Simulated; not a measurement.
# SnHoZn, r2SCAN: a self-consistent calculation at fixed positions

Program: an electronic-structure code (development build), plane waves with its own PAW datasets. The cell is a known structure type with other elements put in, then strained and with its atoms displaced. It was generated, and needn't be a real material.

## Input

Lengths are in Å, energies in eV and positions fractional. Keys for the starting density, mixing and convergence are left out.

```yaml
crystal:
  lattice:
    - [0.087395, 3.264508, 3.332099]
    - [3.317377, 0.152359, 3.267135]
    - [3.429157, 3.311324, 0.04058]
  atoms:
    - { symbol: Sn, position: [0.499847, 0.482542, 0.487065] }
    - { symbol: Ho, position: [0.011424, 0.029581, 0.004451] }
    - { symbol: Zn, position: [0.250149, 0.270688, 0.206984] }
kpoints:
  mp_grid: { grid: [5, 5, 5], shift: [0.5, 0.5, 0.5] }
magnetization:
  spin_polarized: false
scf:
  occupations: { method: fermi_dirac, width: 0.1005 }
  lower_state_search: standard
hamiltonian:
  pseudopotentials: { kind: paw }
  xc: r2scan
basis:
  ecutwfc: 500
```

## Result

- Free energy: -20693.6719 eV per cell, -6897.8906 eV per atom (its zero depends on the PAW datasets)
- Energy extrapolated to zero smearing: -20693.4738 eV per cell
- Valence electrons: 47
- k-points at the start of the run: 63
- Spin: not polarised

Electrons near each atom are the smooth valence density's integral over a sphere (radii in Å: Sn 1.40, Ho 1.40, Zn 1.40). The spheres may overlap, only waves up to 11 Å⁻¹ are summed, and the values aren't ionic charges.

| Atom | Electrons |
|---|---|
| Sn 1 | 12.36 |
| Ho 2 | 19.00 |
| Zn 3 | 11.47 |

Long-wave Fourier components of the smooth valence density, as its integral over the cell times exp(-iG·r), in electrons:

| h k l | d, Å | Re | Im |
|---|---|---|---|
| 1 1 1 | 3.887 | 3.98 | 3.12 |
| 0 0 1 | 3.821 | 8.36 | -10.4 |
| 1 0 0 | 3.750 | 5.71 | -10.6 |
| 0 1 0 | 3.651 | 4.31 | -13.1 |
| 0 1 1 | 3.325 | 14.0 | -2.64 |
| 1 1 0 | 3.278 | 13.8 | -1.52 |
| 1 0 1 | 3.206 | 14.2 | -3.05 |
| 1 1 2 | 2.382 | 23.6 | 1.16 |
| 1 0 -1 | 2.345 | 24.4 | -2.93 |
| 2 1 1 | 2.331 | 23.6 | -1.68 |
| 1 2 1 | 2.324 | 23.0 | -3.10 |
| 0 1 -1 | 2.255 | 23.1 | -4.25 |
| 1 -1 0 | 2.240 | 23.5 | 1.47 |
| 1 2 2 | 2.032 | 5.37 | -12.7 |

This state isn't known to be the ground state.
